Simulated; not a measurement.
# FeSnAg2S4, r2SCAN: a self-consistent calculation at fixed positions

Program: an electronic-structure code (development build), plane waves with its own PAW datasets. The cell is a slab in vacuum. It was generated, and needn't be a real material.

## Input

Lengths are in Å, energies in eV and positions fractional. Keys for the starting density, mixing and convergence are left out.

```yaml
crystal:
  lattice:
    - [6.794319, 0.0, 0.0]
    - [2.359041, 5.159274, 0.0]
    - [0.0, 0.0, 21.52584751]
  atoms:
    - { symbol: Fe, position: [0.236248, 0.871961, 0.5139862] }
    - { symbol: Sn, position: [0.029446, 0.49829, 0.39487412] }
    - { symbol: Ag, position: [0.641669, 0.174474, 0.45695865] }
    - { symbol: Ag, position: [0.839451, 0.546414, 0.57576313] }
    - { symbol: S, position: [0.124814, 0.164034, 0.60512588] }
    - { symbol: S, position: [0.535865, 0.472316, 0.54186599] }
    - { symbol: S, position: [0.916516, 0.801884, 0.48898168] }
    - { symbol: S, position: [0.343773, 0.090358, 0.42232909] }
kpoints:
  mp_grid: { grid: [3, 4, 1], shift: [0.0, 0.0, 0.0] }
magnetization:
  spin_polarized: false
scf:
  occupations: { method: gaussian, width: 0.1532 }
  lower_state_search: "off"
hamiltonian:
  pseudopotentials: { kind: paw }
  xc: r2scan
efield:
  axis: 3
  dipole_correction: true
  amplitude: -0.049
basis:
  ecutwfc: 500
```

## Result

- Free energy: -29351.9374 eV per cell, -3668.9922 eV per atom (its zero depends on the PAW datasets)
- Energy extrapolated to zero smearing: -29351.9008 eV per cell
- Valence electrons: 92
- k-points at the start of the run: 7
- Spin: not polarised

Electrons near each atom are the smooth valence density's integral over a sphere (radii in Å: Fe 1.40, Sn 1.40, Ag 1.40, S 1.32). The spheres may overlap, only waves up to 11 Å⁻¹ are summed, and the values aren't ionic charges.

| Atom | Electrons |
|---|---|
| Fe 1 | 15.14 |
| Sn 2 | 12.06 |
| Ag 3 | 18.23 |
| Ag 4 | 18.10 |
| S 5 | 5.13 |
| S 6 | 5.27 |
| S 7 | 5.42 |
| S 8 | 5.31 |

Long-wave Fourier components of the smooth valence density, as its integral over the cell times exp(-iG·r), in electrons:

| h k l | d, Å | Re | Im |
|---|---|---|---|
| 0 0 1 | 21.526 | -83.1 | -1.41 |
| 0 0 2 | 10.763 | 59.8 | 1.69 |
| 0 0 3 | 7.175 | -31.2 | -0.57 |
| 1 0 0 | 6.179 | 11.4 | 6.79 |
| 1 0 1 | 5.939 | -10.9 | -4.52 |
| 1 0 -1 | 5.939 | -5.04 | -8.26 |
| 0 0 4 | 5.381 | 6.61 | -1.17 |
| 1 0 2 | 5.359 | 4.02 | 0.49 |
| 1 0 -2 | 5.359 | -4.91 | 9.31 |
| 0 1 0 | 5.159 | -6.36 | -2.79 |
| 1 1 0 | 5.152 | -7.48 | -4.72 |
| 0 1 1 | 5.017 | -1.71 | -1.46 |
| 0 1 -1 | 5.017 | 8.47 | 4.71 |
| 1 1 1 | 5.011 | 16.3 | 6.21 |

This state isn't known to be the ground state.
